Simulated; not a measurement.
# Ge2Ag4S8Ba2, LDA: a self-consistent calculation at fixed positions

Program: an electronic-structure code (development build), plane waves with its own PAW datasets. The cell is a slab in vacuum. It was generated, and needn't be a real material.

## Input

Lengths are in Å, energies in eV and positions fractional. Keys for the starting density, mixing and convergence are left out.

```yaml
crystal:
  lattice:
    - [6.322423, 0.0, 0.0]
    - [-2.614051, -5.743415, 0.0]
    - [0.0, 0.0, 28.314919]
  atoms:
    - { symbol: Ge, position: [0.55366, 0.438188, 0.33943199] }
    - { symbol: Ge, position: [0.945817, 0.959989, 0.52434856] }
    - { symbol: Ag, position: [0.906492, 0.05998, 0.3821912] }
    - { symbol: Ag, position: [0.294565, 0.562467, 0.57080225] }
    - { symbol: Ag, position: [0.597021, 0.307394, 0.47958611] }
    - { symbol: Ag, position: [0.976249, 0.810474, 0.66468872] }
    - { symbol: S, position: [0.913368, 0.430671, 0.33951945] }
    - { symbol: S, position: [0.323699, 0.979142, 0.53137915] }
    - { symbol: S, position: [0.583998, 0.802806, 0.33531128] }
    - { symbol: S, position: [0.9552, 0.296148, 0.52334466] }
    - { symbol: S, position: [0.792405, 0.774864, 0.46042318] }
    - { symbol: S, position: [0.154247, 0.275322, 0.6478704] }
    - { symbol: S, position: [0.339456, 0.213863, 0.4026361] }
    - { symbol: S, position: [0.716843, 0.736684, 0.59391095] }
    - { symbol: Ba, position: [0.247853, 0.676355, 0.43206651] }
    - { symbol: Ba, position: [0.638085, 0.193129, 0.62314162] }
kpoints:
  mp_grid: { grid: [3, 3, 1], shift: [0.0, 0.0, 0.0] }
magnetization:
  spin_polarized: false
scf:
  occupations: { method: fermi_dirac }
hamiltonian:
  pseudopotentials: { kind: paw }
  xc: lda
basis:
  ecutwfc: 420
efield:
  axis: 3
  dipole_correction: true
```

## Result

- Free energy: -56785.8693 eV per cell, -3549.1168 eV per atom (its zero depends on the PAW datasets)
- Energy extrapolated to zero smearing: -56785.8091 eV per cell
- Valence electrons: 172
- k-points at the start of the run: 5
- Spin: not polarised

Electrons near each atom are the smooth valence density's integral over a sphere (radii in Å: Ge 1.40, Ag 1.40, S 1.32, Ba 1.40). The spheres may overlap, only waves up to 11 Å⁻¹ are summed, and the values aren't ionic charges.

| Atom | Electrons |
|---|---|
| Ge 1 | 12.94 |
| Ge 2 | 13.31 |
| Ag 3 | 18.01 |
| Ag 4 | 17.99 |
| Ag 5 | 17.96 |
| Ag 6 | 17.88 |
| S 7 | 5.15 |
| S 8 | 5.26 |
| S 9 | 5.24 |
| S 10 | 5.45 |
| S 11 | 5.34 |
| S 12 | 5.10 |
| S 13 | 5.26 |
| S 14 | 5.25 |
| Ba 15 | 7.31 |
| Ba 16 | 7.31 |

Long-wave Fourier components of the smooth valence density, as its integral over the cell times exp(-iG·r), in electrons:

| h k l | d, Å | Re | Im |
|---|---|---|---|
| 0 0 1 | 28.315 | -134 | -2.58 |
| 0 0 2 | 14.158 | 49.2 | 2.00 |
| 0 0 3 | 9.438 | 17.9 | 2.45 |
| 0 0 4 | 7.079 | -29.0 | -8.76 |
| 1 0 0 | 5.754 | 10.8 | 14.8 |
| 0 1 0 | 5.743 | 1.46 | -3.23 |
| 0 0 5 | 5.663 | -1.85 | 13.8 |
| 1 0 1 | 5.639 | 7.29 | 7.07 |
| 1 0 -1 | 5.639 | -18.4 | -25.1 |
| 0 1 1 | 5.629 | -18.9 | 10.3 |
| 0 1 -1 | 5.629 | 14.9 | 1.04 |
| 1 0 2 | 5.331 | -22.7 | -16.3 |
| 1 0 -2 | 5.331 | 12.1 | 11.1 |
| 0 1 2 | 5.322 | 23.6 | -8.89 |

This state isn't known to be the ground state.
